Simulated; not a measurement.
# Sn2As4Zn2, r2SCAN0: a self-consistent calculation at fixed positions

Program: an electronic-structure code (development build), plane waves with its own PAW datasets. The cell matches entry 2310651 of the Crystallography Open Database, at 1.036 times its volume per atom.

## Input

Lengths are in Å, energies in eV and positions fractional. Keys for the starting density, mixing and convergence are left out.

```yaml
crystal:
  lattice:
    - [0.0, 5.920963, 0.0]
    - [5.920963, 0.0, 0.0]
    - [2.960481, 2.960481, -5.920963]
  atoms:
    - { symbol: Sn, position: [0.5, 0.5, 0.0] }
    - { symbol: Sn, position: [0.25, 0.75, 0.5] }
    - { symbol: As, position: [0.375, 0.362, 0.75] }
    - { symbol: As, position: [0.638, 0.125, 0.25] }
    - { symbol: As, position: [0.875, 0.888, 0.75] }
    - { symbol: As, position: [0.112, 0.625, 0.25] }
    - { symbol: Zn, position: [0.0, 0.0, 0.0] }
    - { symbol: Zn, position: [0.75, 0.25, 0.5] }
kpoints:
  mp_grid: { grid: [2, 2, 2], shift: [0, 0, 0] }
magnetization:
  spin_polarized: false
scf:
  occupations: { method: fermi_dirac, width: 0.1156 }
hamiltonian:
  pseudopotentials: { kind: paw }
  xc: r2scan0
basis:
  ecutwfc: 500
```

## Result

The hybrid ran on the mesh above. Its free energy and density were then corrected to a 4×4×3 mesh, by adding the change that an r2SCAN run showed between the two meshes.

- Free energy: -38182.6937 eV per cell, -4772.8367 eV per atom (its zero depends on the PAW datasets)
- Valence electrons: 112
- k-points at the start of the run: 4
- Spin: not polarised

Electrons near each atom are the smooth valence density's integral over a sphere (radii in Å: Sn 1.40, As 1.40, Zn 1.40). The spheres may overlap, only waves up to 11 Å⁻¹ are summed, and the values aren't ionic charges.

| Atom | Electrons |
|---|---|
| Sn 1 | 12.32 |
| Sn 2 | 12.32 |
| As 3 | 14.20 |
| As 4 | 14.20 |
| As 5 | 14.20 |
| As 6 | 14.20 |
| Zn 7 | 11.30 |
| Zn 8 | 11.30 |

Long-wave Fourier components of the smooth valence density, as its integral over the cell times exp(-iG·r), in electrons:

| h k l | d, Å | Re | Im |
|---|---|---|---|
| 0 1 0 | 5.296 | 0.66 | -0.66 |
| 0 1 1 | 5.296 | 0.66 | 0.66 |
| 1 0 0 | 5.296 | 0.66 | 0.66 |
| 1 0 1 | 5.296 | 0.66 | -0.66 |
| 1 -1 1 | 3.418 | 36.0 | 43.6 |
| 1 -1 -1 | 3.418 | 36.0 | -43.6 |
| 1 1 0 | 3.418 | 36.0 | 43.6 |
| 1 1 2 | 3.418 | 36.0 | -43.6 |
| 0 1 2 | 3.284 | -1.04 | 1.04 |
| 0 1 -1 | 3.284 | -1.04 | -1.04 |
| 1 0 2 | 3.284 | -1.04 | -1.04 |
| 1 0 -1 | 3.284 | -1.04 | 1.04 |
| 0 0 2 | 2.961 | -7.05 | 0.00 |
| 0 2 1 | 2.961 | -6.82 | 0.00 |

This state isn't known to be the ground state.
